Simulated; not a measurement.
# OH2, PBE: a self-consistent calculation at fixed positions

Program: an electronic-structure code (development build), plane waves with its own PAW datasets. The system is an isolated atom, molecule or cluster in a periodic box.

## Input

Lengths are in Å, energies in eV and positions fractional. Keys for the starting density, mixing and convergence are left out.

```yaml
crystal:
  lattice:
    - [11.788798, 0.0, 0.0]
    - [0.0, 12.089452, 0.0]
    - [0.0, 0.0, 11.823083]
  atoms:
    - { symbol: O, position: [0.536676324, 0.516666992, 0.508918206] }
    - { symbol: H, position: [0.513337198, 0.45180122, 0.461980104] }
    - { symbol: H, position: [0.463323676, 0.54819878, 0.538019896] }
kpoints:
  mp_grid: { grid: [1, 1, 1], shift: [0.0, 0.0, 0.0] }
magnetization:
  spin_polarized: false
scf:
  occupations: { method: methfessel_paxton, width: 0.1902 }
  lower_state_search: "off"
hamiltonian:
  pseudopotentials: { kind: paw }
  xc: pbe
total_charge: -1
basis:
  ecutwfc: 420
```

## Result

- Free energy: -600.6032 eV per cell, -200.2011 eV per atom (its zero depends on the PAW datasets)
- Energy extrapolated to zero smearing: -600.5898 eV per cell
- Valence electrons: 9
- k-points at the start of the run: 1
- Spin: not polarised

Electrons near each atom are the smooth valence density's integral over a sphere (radii in Å: O 0.95, H 0.66). The spheres may overlap, only waves up to 11 Å⁻¹ are summed, and the values aren't ionic charges.

| Atom | Electrons |
|---|---|
| O 1 | 5.89 |
| H 2 | 0.97 |
| H 3 | 0.96 |

Long-wave Fourier components of the smooth valence density, as its integral over the cell times exp(-iG·r), in electrons:

| h k l | d, Å | Re | Im |
|---|---|---|---|
| 0 1 0 | 12.089 | -7.85 | 0.62 |
| 0 0 1 | 11.823 | -7.90 | 0.34 |
| 1 0 0 | 11.789 | -7.75 | 1.22 |
| 0 1 1 | 8.453 | 7.41 | -0.99 |
| 0 1 -1 | 8.453 | 7.68 | -0.30 |
| 1 1 0 | 8.440 | 7.32 | -1.90 |
| 1 -1 0 | 8.440 | 7.50 | -0.67 |
| 1 0 1 | 8.348 | 7.41 | -1.61 |
| 1 0 -1 | 8.348 | 7.47 | -0.96 |
| 1 1 1 | 6.869 | -6.90 | 2.22 |
| 1 1 -1 | 6.869 | -7.20 | 1.55 |
| 1 -1 1 | 6.869 | -7.31 | 0.98 |
| 1 -1 -1 | 6.869 | -7.16 | 0.35 |
| 0 2 0 | 6.045 | 6.94 | -1.24 |

This state isn't known to be the ground state.
